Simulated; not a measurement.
# K4Rh2H4, a composed functional: a self-consistent calculation at fixed positions

Program: an electronic-structure code (development build), plane waves with its own PAW datasets. The cell is a known structure type with other elements put in, at an estimated volume. It was generated, and needn't be a real material.

## Input

Lengths are in Å, energies in eV and positions fractional. Keys for the starting density, mixing and convergence are left out.

```yaml
crystal:
  lattice:
    - [6.158126, 0.0, 0.0]
    - [3.079063, -6.535467, 0.0]
    - [0.0, 0.0, -5.40536]
  atoms:
    - { symbol: K, position: [0.78674, 0.42652, 0.75] }
    - { symbol: K, position: [0.21326, 0.57348, 0.25] }
    - { symbol: K, position: [0.41364, 0.17272, 0.75] }
    - { symbol: K, position: [0.58636, 0.82728, 0.25] }
    - { symbol: Rh, position: [0.0, 0.0, 0.0] }
    - { symbol: Rh, position: [0.0, 0.0, 0.5] }
    - { symbol: H, position: [0.27219, 0.79576, 0.75] }
    - { symbol: H, position: [0.72781, 0.20424, 0.25] }
    - { symbol: H, position: [0.06795, 0.20424, 0.25] }
    - { symbol: H, position: [0.93205, 0.79576, 0.75] }
kpoints:
  mp_grid: { grid: [3, 3, 4], shift: [0.0, 0.0, 0.5] }
magnetization:
  spin_polarized: false
scf:
  occupations: { method: fermi_dirac }
  lower_state_search: "off"
hamiltonian:
  pseudopotentials: { kind: paw }
  xc: { exchange: r2scan, correlation: pbesol }
basis:
  ecutwfc: 500
```

## Result

- Free energy: -19091.4338 eV per cell, -1909.1434 eV per atom (its zero depends on the PAW datasets)
- Energy extrapolated to zero smearing: -19091.3305 eV per cell
- Valence electrons: 74
- k-points at the start of the run: 8
- Spin: not polarised

Electrons near each atom are the smooth valence density's integral over a sphere (radii in Å: K 1.40, Rh 1.40, H 0.66). The spheres may overlap, only waves up to 11 Å⁻¹ are summed, and the values aren't ionic charges.

| Atom | Electrons |
|---|---|
| K 1 | 7.88 |
| K 2 | 7.88 |
| K 3 | 7.84 |
| K 4 | 7.84 |
| Rh 5 | 16.07 |
| Rh 6 | 16.07 |
| H 7 | 0.56 |
| H 8 | 0.56 |
| H 9 | 0.56 |
| H 10 | 0.56 |

Long-wave Fourier components of the smooth valence density, as its integral over the cell times exp(-iG·r), in electrons:

| h k l | d, Å | Re | Im |
|---|---|---|---|
| 0 1 0 | 6.535 | 25.7 | 0.00 |
| 1 0 0 | 5.571 | 22.2 | 0.00 |
| 1 1 0 | 5.571 | 22.2 | 0.00 |
| 0 1 1 | 4.165 | 13.5 | 0.00 |
| 0 1 -1 | 4.165 | -13.5 | 0.00 |
| 1 0 1 | 3.879 | -4.78 | 0.00 |
| 1 0 -1 | 3.879 | 4.78 | 0.00 |
| 1 1 1 | 3.879 | 4.78 | 0.00 |
| 1 1 -1 | 3.879 | -4.78 | 0.00 |
| 1 2 0 | 3.557 | 17.0 | 0.00 |
| 1 -1 0 | 3.557 | 17.0 | 0.00 |
| 0 2 0 | 3.268 | 20.5 | 0.00 |
| 2 1 0 | 3.079 | 40.6 | 0.00 |
| 1 2 1 | 2.971 | -18.7 | 0.00 |

This state isn't known to be the ground state.
